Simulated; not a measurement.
# PtCoF6, r2SCAN: a self-consistent calculation at fixed positions

Program: an electronic-structure code (development build), plane waves with its own PAW datasets. The cell is strained, with displaced atoms. It was generated, and needn't be a real material.

## Input

Lengths are in Å, energies in eV and positions fractional. Keys for the starting density, mixing and convergence are left out.

```yaml
crystal:
  lattice:
    - [4.982293, -7.0e-06, -0.005323]
    - [-2.491152, 4.32137, -0.000164]
    - [-0.004897, -2.883911, 4.595389]
  atoms:
    - { symbol: Pt, position: [0.986847, 0.019151, 0.00118] }
    - { symbol: Co, position: [0.482987, 0.953838, 0.502737] }
    - { symbol: F, position: [0.277861, 0.862266, 0.743385] }
    - { symbol: F, position: [0.848237, 0.145227, 0.737516] }
    - { symbol: F, position: [0.614712, 0.480374, 0.723257] }
    - { symbol: F, position: [0.824913, 0.162874, 0.261421] }
    - { symbol: F, position: [0.100871, 0.850601, 0.258444] }
    - { symbol: F, position: [0.365911, 0.475158, 0.26845] }
kpoints:
  mp_grid: { grid: [5, 5, 4], shift: [0.5, 0.0, 0.0] }
magnetization:
  spin_polarized: false
scf:
  occupations: { method: cold, width: 0.1098 }
  lower_state_search: "off"
hamiltonian:
  pseudopotentials: { kind: paw }
  xc: r2scan
basis:
  ecutwfc: 500
```

## Result

- Free energy: -22520.1921 eV per cell, -2815.0240 eV per atom (its zero depends on the PAW datasets)
- Energy extrapolated to zero smearing: -22520.1911 eV per cell
- Valence electrons: 77
- k-points at the start of the run: 51
- Spin: not polarised

Electrons near each atom are the smooth valence density's integral over a sphere (radii in Å: Pt 1.40, Co 1.39, F 0.96). The spheres may overlap, only waves up to 11 Å⁻¹ are summed, and the values aren't ionic charges.

| Atom | Electrons |
|---|---|
| Pt 1 | 17.77 |
| Co 2 | 17.71 |
| F 3 | 6.76 |
| F 4 | 6.80 |
| F 5 | 6.71 |
| F 6 | 6.96 |
| F 7 | 6.69 |
| F 8 | 6.81 |

Long-wave Fourier components of the smooth valence density, as the integral over the cell of the density times exp(-iG·r), in electrons:

| h k l | d, Å | Re | Im |
|---|---|---|---|
| 0 0 1 | 4.593 | -3.85 | 0.17 |
| 0 1 -1 | 4.125 | 0.90 | -6.08 |
| 1 -1 0 | 4.120 | -2.29 | 6.24 |
| 1 0 0 | 4.116 | 0.77 | -0.18 |
| 1 0 -1 | 3.662 | 31.6 | 7.94 |
| 0 1 0 | 3.659 | 27.3 | 0.29 |
| 1 -1 1 | 3.656 | 29.0 | -4.75 |
| 0 1 -2 | 2.696 | 18.5 | 3.98 |
| 1 -1 -1 | 2.694 | 16.5 | 3.81 |
| 1 0 1 | 2.689 | 16.9 | -3.41 |
| 1 -2 1 | 2.494 | 7.68 | -1.90 |
| 1 1 -1 | 2.494 | 4.93 | 4.50 |
| 2 -1 0 | 2.491 | 5.42 | 3.45 |
| 1 0 -2 | 2.326 | -5.52 | -1.59 |

This state isn't known to be the ground state. Spin polarisation was switched off, and a magnetic state may lie much lower.
